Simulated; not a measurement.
# SrSi6, a composed functional: a self-consistent calculation at fixed positions

Program: an electronic-structure code (development build), plane waves with its own PAW datasets. The cell is a known structure type with other elements put in, at an estimated volume. It was generated, and needn't be a real material.

## Input

Lengths are in Å, energies in eV and positions fractional. Keys for the starting density, mixing and convergence are left out.

```yaml
crystal:
  lattice:
    - [5.172161, 0.0, 0.0]
    - [0.0, 5.172161, 0.0]
    - [0.0, 0.0, 5.172161]
  atoms:
    - { symbol: Sr, position: [0.0, 0.0, 0.0] }
    - { symbol: Si, position: [0.5, 0.5, 0.207] }
    - { symbol: Si, position: [0.5, 0.5, 0.793] }
    - { symbol: Si, position: [0.207, 0.5, 0.5] }
    - { symbol: Si, position: [0.793, 0.5, 0.5] }
    - { symbol: Si, position: [0.5, 0.207, 0.5] }
    - { symbol: Si, position: [0.5, 0.793, 0.5] }
kpoints:
  mp_grid: { grid: [2, 2, 2], shift: [0, 0, 0] }
magnetization:
  spin_polarized: false
scf:
  occupations: { method: fermi_dirac }
hamiltonian:
  pseudopotentials: { kind: paw }
  xc: { preset: r2scan0, exx: 0.205 }
basis:
  ecutwfc: 500
```

## Result

The hybrid ran on the mesh above. Its free energy and density were then corrected to a 4×4×4 mesh, by adding the change that an r2SCAN run showed between the two meshes.

- Free energy: -7378.9873 eV per cell, -1054.1410 eV per atom (its zero depends on the PAW datasets)
- Valence electrons: 34
- k-points at the start of the run: 4
- Spin: not polarised

Electrons near each atom are the smooth valence density's integral over a sphere (radii in Å: Sr 1.40, Si 1.40). The spheres may overlap, only waves up to 11 Å⁻¹ are summed, and the values aren't ionic charges.

| Atom | Electrons |
|---|---|
| Sr 1 | 7.90 |
| Si 2 | 4.51 |
| Si 3 | 4.51 |
| Si 4 | 4.51 |
| Si 5 | 4.51 |
| Si 6 | 4.51 |
| Si 7 | 4.51 |

Long-wave Fourier components of the smooth valence density, as its integral over the cell times exp(-iG·r), in electrons:

| h k l | d, Å | Re | Im |
|---|---|---|---|
| 0 0 1 | 5.172 | -2.05 | 0.00 |
| 0 1 0 | 5.172 | -2.05 | 0.00 |
| 1 0 0 | 5.172 | -2.05 | 0.00 |
| 0 1 1 | 3.657 | 7.20 | 0.00 |
| 0 1 -1 | 3.657 | 7.20 | 0.00 |
| 1 0 1 | 3.657 | 7.20 | 0.00 |
| 1 0 -1 | 3.657 | 7.20 | 0.00 |
| 1 1 0 | 3.657 | 7.20 | 0.00 |
| 1 -1 0 | 3.657 | 7.20 | 0.00 |
| 1 1 1 | 2.986 | 6.04 | 0.00 |
| 1 1 -1 | 2.986 | 6.04 | 0.00 |
| 1 -1 1 | 2.986 | 6.04 | 0.00 |
| 1 -1 -1 | 2.986 | 6.04 | 0.00 |
| 0 0 2 | 2.586 | 5.48 | 0.00 |

This state isn't known to be the ground state.
